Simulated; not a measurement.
# In4Eu2As4, PBE +U: a self-consistent calculation at fixed positions

Program: an electronic-structure code (development build), plane waves with its own PAW datasets. The cell is a known structure type with other elements put in, at an estimated volume. It was generated, and needn't be a real material.

## Input

Lengths are in Å, energies in eV and positions fractional. Keys for the starting density, mixing and convergence are left out.

```yaml
crystal:
  lattice:
    - [2.14695768, 3.71863685, 0.0]
    - [-2.14695768, 3.71863685, 0.0]
    - [0.0, 0.0, 18.41760262]
  atoms:
    - { symbol: In, position: [0.33333, 0.33334, 0.1736] }
    - { symbol: In, position: [0.66667, 0.66666, 0.6736] }
    - { symbol: In, position: [0.33333, 0.33334, 0.3264] }
    - { symbol: In, position: [0.66667, 0.66666, 0.8264] }
    - { symbol: Eu, position: [0.0, 0.0, 0.0] }
    - { symbol: Eu, position: [0.0, 0.0, 0.5] }
    - { symbol: As, position: [0.33333, 0.33334, 0.60916] }
    - { symbol: As, position: [0.66667, 0.66666, 0.10916] }
    - { symbol: As, position: [0.33333, 0.33334, 0.89084] }
    - { symbol: As, position: [0.66667, 0.66666, 0.39084] }
kpoints:
  mp_grid: { grid: [5, 5, 1], shift: [0.0, 0.0, 0.0] }
magnetization:
  spin_polarized: true
scf:
  occupations: { method: cold, width: 0.0318 }
hamiltonian:
  pseudopotentials: { kind: paw }
  xc: pbe
  hubbard:
    projectors: all-electron-ortho-atomic
    sites: [{ species: Eu, l: f, u_eff: 4.02 }]
basis:
  ecutwfc: 420
```

## Result

- Free energy: -59354.6006 eV per cell, -5935.4601 eV per atom (its zero depends on the PAW datasets)
- Energy extrapolated to zero smearing: -59354.6006 eV per cell
- Valence electrons: 146
- k-points at the start of the run: 13 (the crystal's symmetry wasn't imposed)
- Spin: collinear
- Total spin moment of the cell: about 0.0 μB

Electrons near each atom are the smooth valence density's integral over a sphere (radii in Å: In 1.40, Eu 1.40, As 1.40). The spheres may overlap, only waves up to 11 Å⁻¹ are summed, and the values aren't ionic charges. The spin moments are the program's own, from other spheres that don't overlap.

| Atom | Electrons | Spin moment, μB |
|---|---|---|
| In 1 | 11.43 | 0.00 |
| In 2 | 11.43 | 0.00 |
| In 3 | 11.43 | 0.00 |
| In 4 | 11.43 | 0.00 |
| Eu 5 | 14.83 | -6.92 |
| Eu 6 | 14.83 | 6.92 |
| As 7 | 14.09 | -0.01 |
| As 8 | 14.09 | 0.01 |
| As 9 | 14.09 | 0.01 |
| As 10 | 14.09 | -0.01 |

Long-wave Fourier components of the smooth valence density, as its integral over the cell times exp(-iG·r), in electrons:

| h k l | d, Å | Re | Im |
|---|---|---|---|
| 0 0 2 | 9.209 | 15.0 | 0.00 |
| 0 0 4 | 4.604 | -33.8 | 0.00 |
| 0 1 0 | 3.719 | -17.8 | 0.00 |
| 1 0 0 | 3.719 | -17.8 | 0.00 |
| 1 1 0 | 3.719 | -17.8 | 0.00 |
| 0 1 1 | 3.645 | -2.04 | 0.00 |
| 0 1 -1 | 3.645 | 2.04 | 0.00 |
| 1 0 1 | 3.645 | -2.04 | 0.00 |
| 1 0 -1 | 3.645 | 2.04 | 0.00 |
| 1 1 1 | 3.645 | 2.04 | 0.00 |
| 1 1 -1 | 3.645 | -2.04 | 0.00 |
| 1 0 2 | 3.448 | 27.2 | 0.00 |
| 1 0 -2 | 3.448 | 27.2 | 0.00 |
| 0 1 2 | 3.448 | 27.2 | 0.00 |

This state isn't known to be the ground state.
